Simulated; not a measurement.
# TlOH2, PBE: a self-consistent calculation at fixed positions

Program: an electronic-structure code (development build), plane waves with its own PAW datasets. The system is an isolated atom, molecule or cluster in a periodic box.

## Input

Lengths are in Å, energies in eV and positions fractional. Keys for the starting density, mixing and convergence are left out.

```yaml
crystal:
  lattice:
    - [12.623063, 0.0, 0.0]
    - [0.0, 10.471046, 0.0]
    - [0.0, 0.0, 12.903241]
  atoms:
    - { symbol: Tl, position: [0.485661252, 0.507752976, 0.525316584] }
    - { symbol: O, position: [0.443795537, 0.472908886, 0.383767985] }
    - { symbol: H, position: [0.607714025, 0.527091114, 0.562004838] }
    - { symbol: H, position: [0.392285975, 0.521404128, 0.616232015] }
kpoints:
  mp_grid: { grid: [1, 1, 1], shift: [0.0, 0.0, 0.0] }
magnetization:
  spin_polarized: false
scf:
  occupations: { method: fermi_dirac }
  lower_state_search: "off"
hamiltonian:
  pseudopotentials: { kind: paw }
  xc: pbe
total_charge: 1
basis:
  ecutwfc: 420
```

## Result

- Free energy: -12029.2712 eV per cell, -3007.3178 eV per atom (its zero depends on the PAW datasets)
- Energy extrapolated to zero smearing: -12029.2025 eV per cell
- Valence electrons: 20
- k-points at the start of the run: 1
- Spin: not polarised

Electrons near each atom are the smooth valence density's integral over a sphere (radii in Å: Tl 1.40, O 0.95, H 0.66). The spheres may overlap, only waves up to 11 Å⁻¹ are summed, and the values aren't ionic charges.

| Atom | Electrons |
|---|---|
| Tl 1 | 11.62 |
| O 2 | 5.30 |
| H 3 | 0.60 |
| H 4 | 0.57 |

Long-wave Fourier components of the smooth valence density, as its integral over the cell times exp(-iG·r), in electrons:

| h k l | d, Å | Re | Im |
|---|---|---|---|
| 0 0 1 | 12.903 | -17.5 | -1.22 |
| 1 0 0 | 12.623 | -18.6 | -3.11 |
| 0 1 0 | 10.471 | -19.1 | -0.18 |
| 1 0 1 | 9.023 | 15.3 | 3.58 |
| 1 0 -1 | 9.023 | 17.4 | 1.25 |
| 0 1 1 | 8.131 | 15.8 | 1.14 |
| 0 1 -1 | 8.131 | 17.5 | -1.18 |
| 1 1 0 | 8.059 | 17.5 | 3.14 |
| 1 -1 0 | 8.059 | 18.1 | 2.80 |
| 1 1 1 | 6.835 | -13.5 | -3.17 |
| 1 1 -1 | 6.835 | -17.2 | -1.42 |
| 1 -1 1 | 6.835 | -15.6 | -3.67 |
| 1 -1 -1 | 6.835 | -16.0 | -0.97 |
| 0 0 2 | 6.452 | 11.3 | 0.88 |

This state isn't known to be the ground state.
